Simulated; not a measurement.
# Ni4Na4O6, r2SCAN: a self-consistent calculation at fixed positions

Program: an electronic-structure code (development build), plane waves with its own PAW datasets. The cell is a known structure type with other elements put in, then strained and with its atoms displaced. It was generated, and needn't be a real material.

## Input

Lengths are in Å, energies in eV and positions fractional. Keys for the starting density, mixing and convergence are left out.

```yaml
crystal:
  lattice:
    - [5.783746, -0.097218, 0.000579]
    - [-0.099423, 5.982484, 0.043167]
    - [-2.70539, 0.083338, 5.194139]
  atoms:
    - { symbol: Ni, position: [0.354296, 0.117684, 0.083884] }
    - { symbol: Ni, position: [0.673059, 0.639448, 0.446812] }
    - { symbol: Ni, position: [0.675605, 0.88815, 0.928729] }
    - { symbol: Ni, position: [0.332575, 0.37684, 0.569696] }
    - { symbol: Na, position: [0.147649, 0.823548, 0.429395] }
    - { symbol: Na, position: [0.865801, 0.363698, 0.105861] }
    - { symbol: Na, position: [0.860005, 0.16601, 0.591652] }
    - { symbol: Na, position: [0.157661, 0.665776, 0.929713] }
    - { symbol: O, position: [0.355974, 0.425255, 0.239694] }
    - { symbol: O, position: [0.619518, 0.937869, 0.232785] }
    - { symbol: O, position: [0.635626, 0.575074, 0.767345] }
    - { symbol: O, position: [0.395921, 0.068769, 0.762147] }
    - { symbol: O, position: [0.980288, 0.005533, 0.987264] }
    - { symbol: O, position: [0.009465, 0.495675, 0.496465] }
kpoints:
  mp_grid: { grid: [4, 3, 4], shift: [0.0, 0.0, 0.5] }
magnetization:
  spin_polarized: false
scf:
  occupations: { method: fermi_dirac, width: 0.037 }
  lower_state_search: "off"
hamiltonian:
  pseudopotentials: { kind: paw }
  xc: r2scan
basis:
  ecutwfc: 500
```

## Result

- Free energy: -32743.3977 eV per cell, -2338.8141 eV per atom (its zero depends on the PAW datasets)
- Energy extrapolated to zero smearing: -32743.3722 eV per cell
- Valence electrons: 144
- k-points at the start of the run: 24
- Spin: not polarised

Electrons near each atom are the smooth valence density's integral over a sphere (radii in Å: Ni 1.38, Na 1.40, O 0.95). The spheres may overlap, only waves up to 11 Å⁻¹ are summed, and the values aren't ionic charges.

| Atom | Electrons |
|---|---|
| Ni 1 | 17.99 |
| Ni 2 | 17.52 |
| Ni 3 | 18.35 |
| Ni 4 | 17.84 |
| Na 5 | 8.42 |
| Na 6 | 8.50 |
| Na 7 | 8.43 |
| Na 8 | 8.43 |
| O 9 | 5.60 |
| O 10 | 5.69 |
| O 11 | 5.62 |
| O 12 | 5.65 |
| O 13 | 5.70 |
| O 14 | 5.68 |

Long-wave Fourier components of the smooth valence density, as its integral over the cell times exp(-iG·r), in electrons:

| h k l | d, Å | Re | Im |
|---|---|---|---|
| 0 1 0 | 5.979 | 0.90 | 1.24 |
| 0 0 1 | 5.194 | 0.16 | 0.12 |
| 1 0 0 | 5.129 | -17.6 | 1.53 |
| 1 0 -1 | 4.973 | 0.46 | 1.75 |
| 0 1 1 | 3.950 | 34.5 | -0.10 |
| 1 -1 0 | 3.938 | 18.3 | 2.29 |
| 0 1 -1 | 3.893 | 37.3 | -1.06 |
| 1 -1 -1 | 3.893 | -9.45 | -4.18 |
| 1 1 0 | 3.850 | -26.9 | 4.60 |
| 1 1 -1 | 3.757 | -7.61 | -0.77 |
| 1 0 1 | 3.019 | -4.68 | 1.35 |
| 0 2 0 | 2.990 | 10.4 | 0.01 |
| 1 0 -2 | 2.924 | 28.9 | -1.49 |
| 2 0 -1 | 2.889 | -0.12 | 3.78 |

This state isn't known to be the ground state.
